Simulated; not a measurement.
# Rh2O4, PBE: a self-consistent calculation at fixed positions

Program: an electronic-structure code (development build), plane waves with its own PAW datasets. The cell is a known structure type with other elements put in, at an estimated volume. It was generated, and needn't be a real material.

## Input

Lengths are in Å, energies in eV and positions fractional. Keys for the starting density, mixing and convergence are left out.

```yaml
crystal:
  lattice:
    - [4.63262151, 0.0, 0.0]
    - [0.0, 4.63262151, 0.0]
    - [0.0, 0.0, 3.04526152]
  atoms:
    - { symbol: Rh, position: [0.0, 0.0, 0.0], spin: 5.0 }
    - { symbol: Rh, position: [0.5, 0.5, 0.5], spin: 5.0 }
    - { symbol: O, position: [0.304, 0.304, 0.0] }
    - { symbol: O, position: [0.696, 0.696, 0.0] }
    - { symbol: O, position: [0.804, 0.196, 0.5] }
    - { symbol: O, position: [0.196, 0.804, 0.5] }
kpoints:
  mp_grid: { grid: [4, 4, 6], shift: [0.5, 0.5, 0.5] }
magnetization:
  spin_polarized: true
scf:
  occupations: { method: gaussian, width: 0.0513 }
hamiltonian:
  pseudopotentials: { kind: paw }
  xc: pbe
basis:
  ecutwfc: 420
```

## Result

- Free energy: -15070.3532 eV per cell, -2511.7255 eV per atom (its zero depends on the PAW datasets)
- Energy extrapolated to zero smearing: -15070.3500 eV per cell
- Valence electrons: 58
- k-points at the start of the run: 9
- Spin: collinear
- Total spin moment of the cell: about 0.3 μB

Electrons near each atom are the smooth valence density's integral over a sphere (radii in Å: Rh 1.40, O 0.95). The spheres may overlap, only waves up to 11 Å⁻¹ are summed, and the values aren't ionic charges. The spin moments are the program's own, from other spheres that don't overlap.

| Atom | Electrons | Spin moment, μB |
|---|---|---|
| Rh 1 | 16.78 | 0.07 |
| Rh 2 | 16.78 | 0.07 |
| O 3 | 5.67 | 0.03 |
| O 4 | 5.67 | 0.03 |
| O 5 | 5.67 | 0.03 |
| O 6 | 5.67 | 0.03 |

Long-wave Fourier components of the smooth valence density, as its integral over the cell times exp(-iG·r), in electrons:

| h k l | d, Å | Re | Im |
|---|---|---|---|
| 1 1 0 | 3.276 | 24.4 | 0.00 |
| 1 -1 0 | 3.276 | 24.4 | 0.00 |
| 0 1 1 | 2.545 | 12.9 | 0.00 |
| 0 1 -1 | 2.545 | 12.9 | 0.00 |
| 1 0 1 | 2.545 | 12.9 | 0.00 |
| 1 0 -1 | 2.545 | 12.9 | 0.00 |
| 0 2 0 | 2.316 | 5.31 | 0.00 |
| 2 0 0 | 2.316 | 5.31 | 0.00 |
| 1 1 1 | 2.230 | -12.1 | 0.00 |
| 1 1 -1 | 2.230 | -12.1 | 0.00 |
| 1 -1 1 | 2.230 | 12.1 | 0.00 |
| 1 -1 -1 | 2.230 | 12.1 | 0.00 |
| 1 2 0 | 2.072 | 7.44 | 0.00 |
| 1 -2 0 | 2.072 | -7.44 | 0.00 |

This state isn't known to be the ground state.
